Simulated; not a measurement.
# NaBr6YCs2, r2SCAN: a self-consistent calculation at fixed positions

Program: an electronic-structure code (development build), plane waves with its own PAW datasets. The cell is strained, with displaced atoms. It was generated, and needn't be a real material.

## Input

Lengths are in Å, energies in eV and positions fractional. Keys for the starting density, mixing and convergence are left out.

```yaml
crystal:
  lattice:
    - [0.055763, 5.368169, 5.623762]
    - [5.683371, -0.115838, 5.795363]
    - [5.499348, 5.355747, 0.068185]
  atoms:
    - { symbol: Na, position: [0.477085, 0.522003, 0.508863] }
    - { symbol: Br, position: [0.774346, 0.196896, 0.261526] }
    - { symbol: Br, position: [0.28256, 0.75612, 0.170471] }
    - { symbol: Br, position: [0.225885, 0.756117, 0.745633] }
    - { symbol: Br, position: [0.753384, 0.220372, 0.783998] }
    - { symbol: Br, position: [0.26171, 0.238985, 0.75367] }
    - { symbol: Br, position: [0.75562, 0.749362, 0.270507] }
    - { symbol: "Y", position: [0.015068, 0.009683, 0.983697] }
    - { symbol: Cs, position: [0.280868, 0.215412, 0.244859] }
    - { symbol: Cs, position: [0.750764, 0.721283, 0.772106] }
kpoints:
  mp_grid: { grid: [3, 3, 3], shift: [0.0, 0.5, 0.5] }
magnetization:
  spin_polarized: false
scf:
  occupations: { method: fermi_dirac }
  lower_state_search: "off"
hamiltonian:
  pseudopotentials: { kind: paw }
  xc: r2scan
basis:
  ecutwfc: 500
```

## Result

- Free energy: -33497.3393 eV per cell, -3349.7339 eV per atom (its zero depends on the PAW datasets)
- Energy extrapolated to zero smearing: -33497.3393 eV per cell
- Valence electrons: 80
- k-points at the start of the run: 14
- Spin: not polarised

Electrons near each atom are the smooth valence density's integral over a sphere (radii in Å: Na 1.40, Br 1.40, Y 1.40, Cs 1.40). The spheres may overlap, only waves up to 11 Å⁻¹ are summed, and the values aren't ionic charges.

| Atom | Electrons |
|---|---|
| Na 1 | 8.28 |
| Br 2 | 6.19 |
| Br 3 | 6.25 |
| Br 4 | 6.19 |
| Br 5 | 6.23 |
| Br 6 | 6.17 |
| Br 7 | 6.14 |
| Y 8 | 9.03 |
| Cs 9 | 6.67 |
| Cs 10 | 6.68 |

Long-wave Fourier components of the smooth valence density, as its integral over the cell times exp(-iG·r), in electrons:

| h k l | d, Å | Re | Im |
|---|---|---|---|
| 0 1 0 | 6.588 | 4.99 | 1.14 |
| 1 1 1 | 6.405 | 2.97 | 0.09 |
| 1 0 0 | 6.329 | -0.01 | -1.68 |
| 0 0 1 | 6.307 | 4.64 | 1.89 |
| 1 1 0 | 5.671 | 14.5 | -1.11 |
| 0 1 1 | 5.559 | 14.4 | -2.51 |
| 1 0 1 | 5.418 | 15.0 | 0.63 |
| 1 2 1 | 4.056 | 14.7 | -0.20 |
| 0 1 -1 | 3.953 | 14.8 | 1.54 |
| 1 -1 0 | 3.925 | 14.4 | 1.18 |
| 1 0 -1 | 3.888 | 13.0 | -2.55 |
| 2 1 1 | 3.883 | 14.2 | 1.57 |
| 1 1 2 | 3.837 | 15.4 | -4.56 |
| 1 2 0 | 3.465 | 2.92 | 0.28 |

This state isn't known to be the ground state.
